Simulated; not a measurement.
# Zn2V4O8, r2SCAN: a self-consistent calculation at fixed positions

Program: an electronic-structure code (development build), plane waves with its own PAW datasets. The cell is strained, with displaced atoms. It was generated, and needn't be a real material.

## Input

Lengths are in Å, energies in eV and positions fractional. Keys for the starting density, mixing and convergence are left out.

```yaml
crystal:
  lattice:
    - [0.084274, 4.287014, 4.258095]
    - [4.392586, 0.050607, 4.291762]
    - [4.407323, 4.335418, 0.03587]
  atoms:
    - { symbol: Zn, position: [0.983209, 0.06589, 0.962743] }
    - { symbol: Zn, position: [0.211702, 0.27721, 0.235403] }
    - { symbol: V, position: [0.635921, 0.593547, 0.650993] }
    - { symbol: V, position: [0.075258, 0.629276, 0.637954] }
    - { symbol: V, position: [0.607939, 0.666754, 0.152268] }
    - { symbol: V, position: [0.682233, 0.100517, 0.621102] }
    - { symbol: O, position: [0.440472, 0.349888, 0.355641] }
    - { symbol: O, position: [0.456919, 0.843668, 0.853607] }
    - { symbol: O, position: [0.347889, 0.464545, 0.819007] }
    - { symbol: O, position: [0.890287, 0.403226, 0.876264] }
    - { symbol: O, position: [0.812557, 0.435863, 0.394491] }
    - { symbol: O, position: [0.840897, 0.897245, 0.903817] }
    - { symbol: O, position: [0.420008, 0.803673, 0.399472] }
    - { symbol: O, position: [0.863648, 0.900758, 0.373661] }
kpoints:
  mp_grid: { grid: [4, 4, 4], shift: [0.0, 0.0, 0.5] }
magnetization:
  spin_polarized: false
scf:
  occupations: { method: fermi_dirac }
  lower_state_search: "off"
hamiltonian:
  pseudopotentials: { kind: paw }
  xc: r2scan
basis:
  ecutwfc: 500
```

## Result

- Free energy: -22873.0131 eV per cell, -1633.7867 eV per atom (its zero depends on the PAW datasets)
- Energy extrapolated to zero smearing: -22872.8345 eV per cell
- Valence electrons: 124
- k-points at the start of the run: 32
- Spin: not polarised

Electrons near each atom are the smooth valence density's integral over a sphere (radii in Å: Zn 1.40, V 1.40, O 0.95). The spheres may overlap, only waves up to 11 Å⁻¹ are summed, and the values aren't ionic charges.

| Atom | Electrons |
|---|---|
| Zn 1 | 12.20 |
| Zn 2 | 11.17 |
| V 3 | 13.12 |
| V 4 | 12.85 |
| V 5 | 13.32 |
| V 6 | 12.59 |
| O 7 | 5.60 |
| O 8 | 5.72 |
| O 9 | 5.75 |
| O 10 | 5.93 |
| O 11 | 5.85 |
| O 12 | 5.77 |
| O 13 | 5.80 |
| O 14 | 5.69 |

Long-wave Fourier components of the smooth valence density, as the integral over the cell of the density times exp(-iG·r), in electrons:

| h k l | d, Å | Re | Im |
|---|---|---|---|
| 1 1 1 | 5.030 | -9.60 | -4.66 |
| 0 0 1 | 4.974 | -5.80 | 9.09 |
| 0 1 0 | 4.952 | -9.63 | 7.74 |
| 1 0 0 | 4.901 | -3.09 | 17.3 |
| 0 1 1 | 4.356 | 1.17 | -2.94 |
| 1 0 1 | 4.285 | -0.74 | 1.15 |
| 1 1 0 | 4.257 | -0.18 | -3.82 |
| 1 1 2 | 3.091 | 17.8 | 5.93 |
| 1 2 1 | 3.069 | 14.1 | -13.3 |
| 1 -1 0 | 3.021 | 17.0 | 15.3 |
| 1 0 -1 | 3.020 | 17.5 | -8.25 |
| 2 1 1 | 3.020 | 17.1 | -4.67 |
| 0 1 -1 | 3.019 | 16.9 | -2.22 |
| 1 2 2 | 2.646 | 8.25 | -16.4 |

This state isn't known to be the ground state.
